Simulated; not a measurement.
# C5OH9Cl, r2SCAN: a self-consistent calculation at fixed positions

Program: an electronic-structure code (development build), plane waves with its own PAW datasets. The system is an isolated atom, molecule or cluster in a periodic box.

## Input

Lengths are in Å, energies in eV and positions fractional. Keys for the starting density, mixing and convergence are left out.

```yaml
crystal:
  lattice:
    - [12.082211, 0.0, 0.0]
    - [0.0, 11.056355, 0.0]
    - [0.0, 0.0, 10.367039]
  atoms:
    - { symbol: C, position: [0.548634905, 0.49537281, 0.564267225] }
    - { symbol: O, position: [0.455400378, 0.410719535, 0.572250886] }
    - { symbol: C, position: [0.636877281, 0.442258791, 0.482323443] }
    - { symbol: C, position: [0.369970254, 0.449275213, 0.486723785] }
    - { symbol: C, position: [0.390118577, 0.579865809, 0.444426694] }
    - { symbol: C, position: [0.505479766, 0.60742904, 0.493183556] }
    - { symbol: H, position: [0.571484816, 0.516225788, 0.656958829] }
    - { symbol: H, position: [0.6038592, 0.394992704, 0.395079284] }
    - { symbol: H, position: [0.697093072, 0.504122246, 0.463947615] }
    - { symbol: Cl, position: [0.705656421, 0.321654037, 0.573403384] }
    - { symbol: H, position: [0.38125616, 0.391003985, 0.393297376] }
    - { symbol: H, position: [0.294343579, 0.441441411, 0.523529718] }
    - { symbol: H, position: [0.3332864, 0.633877051, 0.484433583] }
    - { symbol: H, position: [0.387842296, 0.589398629, 0.343041171] }
    - { symbol: H, position: [0.496782409, 0.678345963, 0.569195414] }
    - { symbol: H, position: [0.564417708, 0.642402203, 0.426170926] }
kpoints:
  mp_grid: { grid: [1, 1, 1], shift: [0.0, 0.0, 0.0] }
magnetization:
  spin_polarized: false
scf:
  occupations: { method: gaussian, width: 0.0122 }
  lower_state_search: "off"
hamiltonian:
  pseudopotentials: { kind: paw }
  xc: r2scan
basis:
  ecutwfc: 500
```

## Result

- Free energy: -3054.0168 eV per cell, -190.8761 eV per atom (its zero depends on the PAW datasets)
- Energy extrapolated to zero smearing: -3054.0168 eV per cell
- Valence electrons: 42
- k-points at the start of the run: 1
- Spin: not polarised

Electrons near each atom are the smooth valence density's integral over a sphere (radii in Å: C 1.06, O 0.95, H 0.66, Cl 1.28). The spheres may overlap, only waves up to 11 Å⁻¹ are summed, and the values aren't ionic charges.

| Atom | Electrons |
|---|---|
| C 1 | 4.85 |
| O 2 | 5.94 |
| C 3 | 4.58 |
| C 4 | 4.81 |
| C 5 | 4.84 |
| C 6 | 4.70 |
| H 7 | 0.98 |
| H 8 | 0.84 |
| H 9 | 0.98 |
| Cl 10 | 6.31 |
| H 11 | 0.81 |
| H 12 | 1.02 |
| H 13 | 1.01 |
| H 14 | 0.93 |
| H 15 | 0.86 |
| H 16 | 0.91 |

Long-wave Fourier components of the smooth valence density, as its integral over the cell times exp(-iG·r), in electrons:

| h k l | d, Å | Re | Im |
|---|---|---|---|
| 1 0 0 | 12.082 | -29.2 | 3.02 |
| 0 1 0 | 11.056 | -32.0 | -6.38 |
| 0 0 1 | 10.367 | -36.8 | 3.58 |
| 1 1 0 | 8.157 | 29.5 | 1.29 |
| 1 -1 0 | 8.157 | 17.1 | -1.38 |
| 1 0 1 | 7.868 | 21.9 | -4.63 |
| 1 0 -1 | 7.868 | 29.3 | -0.17 |
| 0 1 1 | 7.563 | 32.4 | 3.37 |
| 0 1 -1 | 7.563 | 23.9 | 7.29 |
| 1 1 1 | 6.410 | -25.9 | 1.94 |
| 1 1 -1 | 6.410 | -25.5 | -4.16 |
| 1 -1 1 | 6.410 | -11.1 | 1.28 |
| 1 -1 -1 | 6.410 | -19.4 | 0.56 |
| 2 0 0 | 6.041 | 6.60 | 1.55 |

This state isn't known to be the ground state.
